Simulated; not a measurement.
# Sb2Te2, PBE: a self-consistent calculation at fixed positions

Program: an electronic-structure code (development build), plane waves with its own PAW datasets. The cell is a known structure type with other elements put in, at an estimated volume. It was generated, and needn't be a real material.

## Input

Lengths are in Å, energies in eV and positions fractional. Keys for the starting density, mixing and convergence are left out.

```yaml
crystal:
  lattice:
    - [4.704281, 0.0, 0.0]
    - [-2.352141, 4.074029, 0.0]
    - [0.0, 0.0, 7.70092]
  atoms:
    - { symbol: Sb, position: [0.33333, 0.66667, 0.0] }
    - { symbol: Sb, position: [0.66666, 0.33333, 0.5] }
    - { symbol: Te, position: [0.33333, 0.66667, 0.385] }
    - { symbol: Te, position: [0.66666, 0.33333, 0.885] }
kpoints:
  mp_grid: { grid: [5, 5, 3], shift: [0.0, 0.0, 0.0] }
magnetization:
  spin_polarized: false
scf:
  occupations: { method: fermi_dirac }
  lower_state_search: "off"
hamiltonian:
  pseudopotentials: { kind: paw }
  xc: pbe
basis:
  ecutwfc: 420
```

## Result

- Free energy: -26926.6559 eV per cell, -6731.6640 eV per atom (its zero depends on the PAW datasets)
- Energy extrapolated to zero smearing: -26926.5764 eV per cell
- Valence electrons: 62
- k-points at the start of the run: 10
- Spin: not polarised

Electrons near each atom are the smooth valence density's integral over a sphere (radii in Å: Sb 1.40, Te 1.40). The spheres may overlap, only waves up to 11 Å⁻¹ are summed, and the values aren't ionic charges.

| Atom | Electrons |
|---|---|
| Sb 1 | 13.07 |
| Sb 2 | 13.07 |
| Te 3 | 14.11 |
| Te 4 | 14.11 |

Long-wave Fourier components of the smooth valence density, as the integral over the cell of the density times exp(-iG·r), in electrons:

| h k l | d, Å | Re | Im |
|---|---|---|---|
| 0 1 0 | 4.074 | -22.5 | 0.00 |
| 1 0 0 | 4.074 | -22.5 | 0.00 |
| 1 -1 0 | 4.074 | -22.5 | 0.00 |
| 0 0 2 | 3.850 | 23.8 | 22.3 |
| 0 1 1 | 3.601 | 12.3 | 3.49 |
| 0 1 -1 | 3.601 | -12.3 | 3.49 |
| 1 0 1 | 3.601 | -12.3 | -3.49 |
| 1 0 -1 | 3.601 | 12.3 | -3.49 |
| 1 -1 1 | 3.601 | 12.3 | 3.49 |
| 1 -1 -1 | 3.601 | -12.3 | 3.49 |
| 0 1 2 | 2.798 | -9.45 | -8.71 |
| 0 1 -2 | 2.798 | -9.45 | 8.71 |
| 1 0 2 | 2.798 | -9.45 | -8.71 |
| 1 0 -2 | 2.798 | -9.45 | 8.71 |

This state isn't known to be the ground state.
